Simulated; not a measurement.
# Sb2I6, a composed functional: a self-consistent calculation at fixed positions

Program: an electronic-structure code (development build), plane waves with its own PAW datasets. The cell matches entry 8104286 of the Crystallography Open Database, at 0.976 times its volume per atom.

## Input

Lengths are in Å, energies in eV and positions fractional. Keys for the starting density, mixing and convergence are left out.

```yaml
crystal:
  lattice:
    - [3.709347, 6.424778, 0.0]
    - [-3.709347, 6.424778, 0.0]
    - [0.0, -4.283185, 6.909572]
  atoms:
    - { symbol: Sb, position: [0.182, 0.182, 0.546] }
    - { symbol: Sb, position: [0.818, 0.818, 0.454] }
    - { symbol: I, position: [0.422, 0.0785, 0.2415] }
    - { symbol: I, position: [0.741, 0.422, 0.2415] }
    - { symbol: I, position: [0.0785, 0.741, 0.2415] }
    - { symbol: I, position: [0.578, 0.9215, 0.7585] }
    - { symbol: I, position: [0.259, 0.578, 0.7585] }
    - { symbol: I, position: [0.9215, 0.259, 0.7585] }
kpoints:
  mp_grid: { grid: [3, 3, 3], shift: [0.0, 0.0, 0.5] }
magnetization:
  spin_polarized: false
scf:
  occupations: { method: gaussian, width: 0.0239 }
  lower_state_search: "off"
hamiltonian:
  pseudopotentials: { kind: paw }
  xc: { exchange: r2scan, correlation: pbe }
basis:
  ecutwfc: 500
```

## Result

- Free energy: -58165.8814 eV per cell, -7270.7352 eV per atom (its zero depends on the PAW datasets)
- Energy extrapolated to zero smearing: -58165.8814 eV per cell
- Valence electrons: 132
- k-points at the start of the run: 6
- Spin: not polarised

Electrons near each atom are the smooth valence density's integral over a sphere (radii in Å: Sb 1.40, I 1.40). The spheres may overlap, only waves up to 11 Å⁻¹ are summed, and the values aren't ionic charges.

| Atom | Electrons |
|---|---|
| Sb 1 | 12.83 |
| Sb 2 | 12.83 |
| I 3 | 15.07 |
| I 4 | 15.07 |
| I 5 | 15.07 |
| I 6 | 15.07 |
| I 7 | 15.07 |
| I 8 | 15.07 |

Long-wave Fourier components of the smooth valence density, as its integral over the cell times exp(-iG·r), in electrons:

| h k l | d, Å | Re | Im |
|---|---|---|---|
| 0 0 1 | 6.910 | -20.3 | 0.00 |
| 1 1 -1 | 6.137 | 8.77 | 0.00 |
| 0 1 0 | 6.137 | 8.77 | 0.00 |
| 1 0 0 | 6.137 | 8.77 | 0.00 |
| 0 1 -1 | 5.461 | -17.6 | 0.00 |
| 1 0 -1 | 5.461 | -17.6 | 0.00 |
| 1 1 0 | 5.461 | -17.6 | 0.00 |
| 1 1 -2 | 4.034 | -1.62 | 0.00 |
| 0 1 1 | 4.034 | -1.62 | 0.00 |
| 1 0 1 | 4.034 | -1.62 | 0.00 |
| 2 1 -1 | 3.709 | -15.1 | 0.00 |
| 1 -1 0 | 3.709 | -15.1 | 0.00 |
| 1 2 -1 | 3.709 | -15.1 | 0.00 |
| 0 1 -2 | 3.483 | 17.5 | 0.00 |

This state isn't known to be the ground state.
